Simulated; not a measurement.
# Te2Ag5S2, a composed functional: a self-consistent calculation at fixed positions

Program: an electronic-structure code (development build), plane waves with its own PAW datasets. The cell is a crystal's, with a point defect. It was generated, and needn't be a real material.

## Input

Lengths are in Å, energies in eV and positions fractional. Keys for the starting density, mixing and convergence are left out.

```yaml
crystal:
  lattice:
    - [4.232192, -0.002052, 0.002934]
    - [-0.002052, 4.236142, -0.000559]
    - [0.007687, -0.001466, 11.098639]
  atoms:
    - { symbol: Te, position: [0.501547, 0.511877, 0.471492] }
    - { symbol: Te, position: [0.504643, 0.515761, 0.006872] }
    - { symbol: Ag, position: [0.979486, 0.044632, 0.006522] }
    - { symbol: Ag, position: [0.026678, 0.471278, 0.195265] }
    - { symbol: Ag, position: [0.476178, 0.984468, 0.199715] }
    - { symbol: Ag, position: [0.952343, 0.466021, 0.819525] }
    - { symbol: Ag, position: [0.485571, 0.980467, 0.803734] }
    - { symbol: S, position: [0.001411, 0.005898, 0.311109] }
    - { symbol: S, position: [0.946476, 0.999079, 0.676995] }
kpoints:
  mp_grid: { grid: [4, 4, 2], shift: [0.0, 0.5, 0.5] }
magnetization:
  spin_polarized: false
scf:
  occupations: { method: fermi_dirac }
  lower_state_search: "off"
hamiltonian:
  pseudopotentials: { kind: paw }
  xc: { exchange: r2scan, correlation: pbe }
basis:
  ecutwfc: 500
```

## Result

- Free energy: -53816.0683 eV per cell, -5979.5631 eV per atom (its zero depends on the PAW datasets)
- Energy extrapolated to zero smearing: -53815.9640 eV per cell
- Valence electrons: 139
- k-points at the start of the run: 16
- Spin: not polarised

Electrons near each atom are the smooth valence density's integral over a sphere (radii in Å: Te 1.40, Ag 1.40, S 1.32). The spheres may overlap, only waves up to 11 Å⁻¹ are summed, and the values aren't ionic charges.

| Atom | Electrons |
|---|---|
| Te 1 | 13.75 |
| Te 2 | 14.18 |
| Ag 3 | 18.07 |
| Ag 4 | 18.18 |
| Ag 5 | 18.18 |
| Ag 6 | 18.08 |
| Ag 7 | 18.08 |
| S 8 | 5.39 |
| S 9 | 5.24 |

Long-wave Fourier components of the smooth valence density, as its integral over the cell times exp(-iG·r), in electrons:

| h k l | d, Å | Re | Im |
|---|---|---|---|
| 0 0 1 | 11.099 | 39.6 | -5.04 |
| 0 0 2 | 5.549 | -13.9 | 4.41 |
| 0 1 0 | 4.236 | -0.55 | -4.95 |
| 1 0 0 | 4.232 | -1.48 | 2.01 |
| 0 1 -1 | 3.958 | 9.46 | -7.26 |
| 0 1 1 | 3.957 | 9.23 | -2.66 |
| 1 0 1 | 3.956 | 4.74 | 2.22 |
| 1 0 -1 | 3.953 | 21.1 | 0.77 |
| 0 0 3 | 3.700 | -27.6 | -3.55 |
| 0 1 -2 | 3.368 | -13.4 | 4.71 |
| 1 0 2 | 3.368 | -11.7 | 0.24 |
| 0 1 2 | 3.367 | -13.4 | -5.94 |
| 1 0 -2 | 3.363 | -3.54 | 6.34 |
| 1 -1 0 | 2.995 | -14.4 | 10.2 |

This state isn't known to be the ground state.
